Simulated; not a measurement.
# Cu2O4Cr2, r2SCAN +U: a self-consistent calculation at fixed positions

Program: an electronic-structure code (development build), plane waves with its own PAW datasets. The cell matches entry 8104066 of the Crystallography Open Database, at 1.036 times its volume per atom.

## Input

Lengths are in Å, energies in eV and positions fractional. Keys for the starting density, mixing and convergence are left out.

```yaml
crystal:
  lattice:
    - [1.50450869, 0.86863189, 5.76827842]
    - [-3.00901738, 1.73726378, 11.53655684]
    - [0.0, -1.73725366, 5.76827842]
  atoms:
    - { symbol: Cu, position: [0.0, 0.0, 0.0], spin: 1.0 }
    - { symbol: Cu, position: [0.0, 0.5, 0.0], spin: 1.0 }
    - { symbol: O, position: [0.10792, 0.05396, 0.10792], spin: 0.0 }
    - { symbol: O, position: [0.10792, 0.55396, 0.10792], spin: 0.0 }
    - { symbol: O, position: [0.89208, 0.44604, 0.89208], spin: 0.0 }
    - { symbol: O, position: [0.89208, 0.94604, 0.89208], spin: 0.0 }
    - { symbol: Cr, position: [0.5, 0.25, 0.5], spin: 3.0 }
    - { symbol: Cr, position: [0.5, 0.75, 0.5], spin: 3.0 }
kpoints:
  mp_grid: { grid: [7, 4, 7], shift: [0.5, 0.0, 0.5] }
magnetization:
  spin_polarized: true
scf:
  occupations: { method: fermi_dirac, width: 0.1314 }
hamiltonian:
  pseudopotentials: { kind: paw }
  xc: r2scan
  hubbard:
    projectors: all-electron-ortho-atomic
    sites:
      - { species: Cr, l: d, u_eff: 1.65 }
      - { species: Cu, l: d, u_eff: 5.56 }
basis:
  ecutwfc: 500
```

## Result

- Free energy: -22302.6529 eV per cell, -2787.8316 eV per atom (its zero depends on the PAW datasets)
- Energy extrapolated to zero smearing: -22302.6528 eV per cell
- Valence electrons: 90
- k-points at the start of the run: 60
- Spin: collinear
- Total spin moment of the cell: about 6.0 μB

Electrons near each atom are the smooth valence density's integral over a sphere (radii in Å: Cu 1.40, O 0.95, Cr 1.40). The spheres may overlap, only waves up to 11 Å⁻¹ are summed, and the values aren't ionic charges. The spin moments are the program's own, from other spheres that don't overlap.

| Atom | Electrons | Spin moment, μB |
|---|---|---|
| Cu 1 | 18.85 | 0.00 |
| Cu 2 | 18.85 | 0.00 |
| O 3 | 5.78 | -0.01 |
| O 4 | 5.78 | -0.01 |
| O 5 | 5.78 | -0.01 |
| O 6 | 5.78 | -0.01 |
| Cr 7 | 13.87 | 2.51 |
| Cr 8 | 13.87 | 2.51 |

Long-wave Fourier components of the smooth valence density, as its integral over the cell times exp(-iG·r), in electrons:

| h k l | d, Å | Re | Im |
|---|---|---|---|
| 1 2 1 | 5.768 | 0.59 | 0.00 |
| 2 4 2 | 2.884 | 36.3 | 0.00 |
| 0 2 0 | 2.577 | 22.9 | 0.00 |
| 1 0 0 | 2.577 | 22.9 | 0.00 |
| 0 0 1 | 2.577 | 22.9 | 0.00 |
| 1 2 0 | 2.495 | 46.1 | 0.00 |
| 0 2 1 | 2.495 | 46.1 | 0.00 |
| 1 0 1 | 2.495 | 46.1 | 0.00 |
| 1 4 1 | 2.232 | 27.0 | 0.00 |
| 2 2 1 | 2.232 | 27.0 | 0.00 |
| 1 2 2 | 2.232 | 27.0 | 0.00 |
| 2 4 1 | 2.082 | -2.55 | 0.00 |
| 1 4 2 | 2.082 | -2.55 | 0.00 |
| 2 2 2 | 2.082 | -2.55 | 0.00 |

This state isn't known to be the ground state.
